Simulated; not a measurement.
# S2Tl3CaO6, r2SCAN: a self-consistent calculation at fixed positions

Program: an electronic-structure code (development build), plane waves with its own PAW datasets. The cell is a known structure type with other elements put in, then strained and with its atoms displaced. It was generated, and needn't be a real material.

## Input

Lengths are in Å, energies in eV and positions fractional. Keys for the starting density, mixing and convergence are left out.

```yaml
crystal:
  lattice:
    - [2.895494, 5.113237, 0.244278]
    - [-2.868437, 5.097615, 0.206459]
    - [0.047685, 0.328123, 7.514944]
  atoms:
    - { symbol: S, position: [0.326894, 0.336408, 0.221947] }
    - { symbol: S, position: [0.630322, 0.680758, 0.781385] }
    - { symbol: Tl, position: [0.350378, 0.303612, 0.604395] }
    - { symbol: Tl, position: [0.669573, 0.678416, 0.364509] }
    - { symbol: Ca, position: [0.981674, 0.986272, 0.52482] }
    - { symbol: O, position: [0.18901, 0.214418, 0.288059] }
    - { symbol: O, position: [0.583199, 0.2112, 0.297066] }
    - { symbol: O, position: [0.176161, 0.660125, 0.284438] }
    - { symbol: O, position: [0.414947, 0.796154, 0.696871] }
    - { symbol: O, position: [0.813544, 0.754362, 0.69812] }
    - { symbol: O, position: [0.799258, 0.411708, 0.692934] }
    - { symbol: Tl, position: [0.996281, 0.97041, 0.972506] }
kpoints:
  mp_grid: { grid: [4, 4, 3], shift: [0.0, 0.0, 0.0] }
magnetization:
  spin_polarized: false
scf:
  occupations: { method: gaussian, width: 0.0374 }
  lower_state_search: "off"
hamiltonian:
  pseudopotentials: { kind: paw }
  xc: r2scan
basis:
  ecutwfc: 500
```

## Result

- Free energy: -41415.4444 eV per cell, -3451.2870 eV per atom (its zero depends on the PAW datasets)
- Energy extrapolated to zero smearing: -41415.4415 eV per cell
- Valence electrons: 97
- k-points at the start of the run: 26
- Spin: not polarised

Electrons near each atom are the smooth valence density's integral over a sphere (radii in Å: S 1.32, Tl 1.40, Ca 1.40, O 0.95). The spheres may overlap, only waves up to 11 Å⁻¹ are summed, and the values aren't ionic charges.

| Atom | Electrons |
|---|---|
| S 1 | 8.86 |
| S 2 | 10.06 |
| Tl 3 | 11.26 |
| Tl 4 | 11.21 |
| Ca 5 | 8.36 |
| O 6 | 6.10 |
| O 7 | 6.03 |
| O 8 | 5.71 |
| O 9 | 6.30 |
| O 10 | 6.07 |
| O 11 | 5.93 |
| Tl 12 | 11.15 |

Long-wave Fourier components of the smooth valence density, as its integral over the cell times exp(-iG·r), in electrons:

| h k l | d, Å | Re | Im |
|---|---|---|---|
| 0 0 1 | 7.493 | -22.0 | 1.25 |
| 1 1 0 | 5.091 | -0.48 | 1.92 |
| 1 0 0 | 5.025 | 0.80 | 1.42 |
| 0 1 0 | 5.006 | 2.33 | 4.14 |
| 1 1 1 | 4.393 | 19.4 | 2.31 |
| 1 0 1 | 4.282 | 0.11 | 0.16 |
| 0 1 1 | 4.226 | -0.41 | 3.84 |
| 0 1 -1 | 4.102 | 14.7 | 0.02 |
| 1 0 -1 | 4.073 | 17.7 | -2.37 |
| 1 1 -1 | 4.049 | 0.10 | -1.54 |
| 0 0 2 | 3.746 | -15.6 | -1.14 |
| 1 1 2 | 3.152 | 21.3 | 7.13 |
| 1 0 2 | 3.085 | 7.59 | 0.51 |
| 0 1 2 | 3.047 | 7.74 | -0.40 |

This state isn't known to be the ground state.
